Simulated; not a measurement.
# ZrN2, PBE: a self-consistent calculation at fixed positions

Program: an electronic-structure code (development build), plane waves with its own PAW datasets. The cell is a known structure type with other elements put in, then strained and with its atoms displaced. It was generated, and needn't be a real material.

## Input

Lengths are in Å, energies in eV and positions fractional. Keys for the starting density, mixing and convergence are left out.

```yaml
crystal:
  lattice:
    - [0.006197, 2.545386, 2.516271]
    - [2.499658, 0.014646, 2.507822]
    - [2.45519, 2.492469, 0.059114]
  atoms:
    - { symbol: Zr, position: [0.006438, 0.99394, 0.992483] }
    - { symbol: "N", position: [0.262177, 0.26352, 0.213451] }
    - { symbol: "N", position: [0.749025, 0.765878, 0.781522] }
kpoints:
  mp_grid: { grid: [6, 6, 6], shift: [0.5, 0.5, 0.0] }
magnetization:
  spin_polarized: false
scf:
  occupations: { method: fermi_dirac }
  lower_state_search: "off"
hamiltonian:
  pseudopotentials: { kind: paw }
  xc: pbe
basis:
  ecutwfc: 420
```

## Result

- Free energy: -4951.7962 eV per cell, -1650.5987 eV per atom (its zero depends on the PAW datasets)
- Energy extrapolated to zero smearing: -4951.7564 eV per cell
- Valence electrons: 22
- k-points at the start of the run: 108
- Spin: not polarised

Electrons near each atom are the smooth valence density's integral over a sphere (radii in Å: Zr 1.40, N 1.02). The spheres may overlap, only waves up to 11 Å⁻¹ are summed, and the values aren't ionic charges.

| Atom | Electrons |
|---|---|
| Zr 1 | 10.78 |
| N 2 | 4.91 |
| N 3 | 4.92 |

Long-wave Fourier components of the smooth valence density, as its integral over the cell times exp(-iG·r), in electrons:

| h k l | d, Å | Re | Im |
|---|---|---|---|
| 1 1 1 | 2.905 | 4.53 | 0.41 |
| 1 0 0 | 2.895 | 5.43 | -0.22 |
| 0 1 0 | 2.883 | 5.72 | 0.23 |
| 0 0 1 | 2.814 | 6.88 | 0.28 |
| 1 0 1 | 2.511 | -0.98 | 0.15 |
| 1 1 0 | 2.481 | -1.02 | 0.73 |
| 0 1 1 | 2.474 | -0.96 | 0.84 |
| 2 1 1 | 1.790 | 5.70 | -0.48 |
| 1 -1 0 | 1.776 | 5.72 | 0.01 |
| 1 2 1 | 1.770 | 5.53 | -0.48 |
| 1 1 2 | 1.748 | 5.22 | -0.07 |
| 0 1 -1 | 1.741 | 5.36 | -0.35 |
| 1 0 -1 | 1.734 | 5.30 | -0.35 |
| 2 0 1 | 1.526 | 1.17 | -0.04 |

This state isn't known to be the ground state.
